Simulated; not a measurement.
# DyIr2Si2, PBEsol: a self-consistent calculation at fixed positions

Program: an electronic-structure code (development build), plane waves with its own PAW datasets. The cell is a known structure type with other elements put in, then strained and with its atoms displaced. It was generated, and needn't be a real material.

## Input

Lengths are in Å, energies in eV and positions fractional. Keys for the starting density, mixing and convergence are left out.

```yaml
crystal:
  lattice:
    - [0.074378, 4.160899, 0.11673]
    - [4.303404, 0.074378, -0.020137]
    - [2.211802, 1.984831, -4.717364]
  atoms:
    - { symbol: Dy, position: [0.001824, 0.032359, 0.028425] }
    - { symbol: Ir, position: [0.749896, 0.295629, 0.495771] }
    - { symbol: Ir, position: [0.257943, 0.769019, 0.469778] }
    - { symbol: Si, position: [0.368665, 0.346945, 0.277957] }
    - { symbol: Si, position: [0.663942, 0.679186, 0.70532] }
kpoints:
  mp_grid: { grid: [5, 5, 4], shift: [0.0, 0.5, 0.0] }
magnetization:
  spin_polarized: false
scf:
  occupations: { method: fermi_dirac }
  lower_state_search: "off"
hamiltonian:
  pseudopotentials: { kind: paw }
  xc: pbesol
basis:
  ecutwfc: 420
```

## Result

- Free energy: -35338.1366 eV per cell, -7067.6273 eV per atom (its zero depends on the PAW datasets)
- Energy extrapolated to zero smearing: -35337.7240 eV per cell
- Valence electrons: 62
- k-points at the start of the run: 51
- Spin: not polarised

Electrons near each atom are the smooth valence density's integral over a sphere (radii in Å: Dy 1.40, Ir 1.40, Si 1.40). The spheres may overlap, only waves up to 11 Å⁻¹ are summed, and the values aren't ionic charges.

| Atom | Electrons |
|---|---|
| Dy 1 | 17.94 |
| Ir 2 | 16.36 |
| Ir 3 | 16.39 |
| Si 4 | 4.20 |
| Si 5 | 3.99 |

Long-wave Fourier components of the smooth valence density, as its integral over the cell times exp(-iG·r), in electrons:

| h k l | d, Å | Re | Im |
|---|---|---|---|
| 0 0 1 | 4.760 | -12.1 | -5.90 |
| 0 1 1 | 3.936 | 15.1 | -5.89 |
| 0 1 0 | 3.904 | 10.7 | -2.45 |
| 1 0 0 | 3.888 | 11.9 | 0.08 |
| 1 0 1 | 3.731 | 10.6 | -2.75 |
| 1 1 1 | 3.043 | -5.93 | -2.82 |
| 1 -1 0 | 2.936 | -4.94 | -1.19 |
| 1 1 0 | 2.603 | 27.1 | -6.15 |
| 1 0 -1 | 2.593 | 14.1 | 1.46 |
| 0 1 2 | 2.567 | 6.45 | -5.98 |
| 1 -1 -1 | 2.554 | 26.5 | 5.25 |
| 0 1 -1 | 2.540 | 12.2 | -0.42 |
| 1 1 2 | 2.526 | 25.1 | -6.13 |
| 1 0 2 | 2.456 | 13.0 | -3.47 |

This state isn't known to be the ground state.
